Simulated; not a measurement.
# Ge2Co2As2F2, PBE: a self-consistent calculation at fixed positions

Program: an electronic-structure code (development build), plane waves with its own PAW datasets. The cell is a known structure type with other elements put in, then strained and with its atoms displaced. It was generated, and needn't be a real material.

## Input

Lengths are in Å, energies in eV and positions fractional. Keys for the starting density, mixing and convergence are left out.

```yaml
crystal:
  lattice:
    - [3.748732, -0.07967, 0.007855]
    - [-0.07967, 3.738216, -0.017503]
    - [0.016376, -0.036489, 7.891246]
  atoms:
    - { symbol: Ge, position: [0.229676, 0.223288, 0.134277] }
    - { symbol: Ge, position: [0.754228, 0.738144, 0.861478] }
    - { symbol: Co, position: [0.763346, 0.247934, 0.508191] }
    - { symbol: Co, position: [0.232877, 0.754627, 0.485802] }
    - { symbol: As, position: [0.25389, 0.219144, 0.65063] }
    - { symbol: As, position: [0.732108, 0.718794, 0.335737] }
    - { symbol: F, position: [0.744517, 0.260516, 0.983241] }
    - { symbol: F, position: [0.243826, 0.70115, 0.992049] }
kpoints:
  mp_grid: { grid: [5, 5, 3], shift: [0.0, 0.0, 0.0] }
magnetization:
  spin_polarized: false
scf:
  occupations: { method: fermi_dirac }
  lower_state_search: "off"
hamiltonian:
  pseudopotentials: { kind: paw }
  xc: pbe
basis:
  ecutwfc: 420
```

## Result

- Free energy: -30168.9584 eV per cell, -3771.1198 eV per atom (its zero depends on the PAW datasets)
- Energy extrapolated to zero smearing: -30168.8748 eV per cell
- Valence electrons: 106
- k-points at the start of the run: 38
- Spin: not polarised

Electrons near each atom are the smooth valence density's integral over a sphere (radii in Å: Ge 1.40, Co 1.39, As 1.40, F 0.96). The spheres may overlap, only waves up to 11 Å⁻¹ are summed, and the values aren't ionic charges.

| Atom | Electrons |
|---|---|
| Ge 1 | 12.57 |
| Ge 2 | 12.70 |
| Co 3 | 17.34 |
| Co 4 | 17.36 |
| As 5 | 14.72 |
| As 6 | 14.55 |
| F 7 | 6.77 |
| F 8 | 6.77 |

Long-wave Fourier components of the smooth valence density, as its integral over the cell times exp(-iG·r), in electrons:

| h k l | d, Å | Re | Im |
|---|---|---|---|
| 0 0 1 | 7.891 | -17.3 | -0.01 |
| 0 0 2 | 3.946 | 27.3 | 2.00 |
| 1 0 0 | 3.746 | 2.76 | 0.05 |
| 0 1 0 | 3.736 | -0.60 | -0.15 |
| 1 0 1 | 3.389 | -0.26 | 0.56 |
| 0 1 -1 | 3.388 | -6.81 | -1.05 |
| 1 0 -1 | 3.379 | -1.21 | 0.58 |
| 0 1 1 | 3.364 | 2.50 | 1.93 |
| 0 1 -2 | 2.725 | 36.2 | 3.45 |
| 1 0 2 | 2.722 | -29.4 | -3.39 |
| 1 0 -2 | 2.711 | 34.7 | -0.38 |
| 1 -1 0 | 2.703 | 2.72 | -3.73 |
| 0 1 2 | 2.700 | -38.3 | -7.84 |
| 0 0 3 | 2.630 | -10.3 | 2.72 |

This state isn't known to be the ground state.
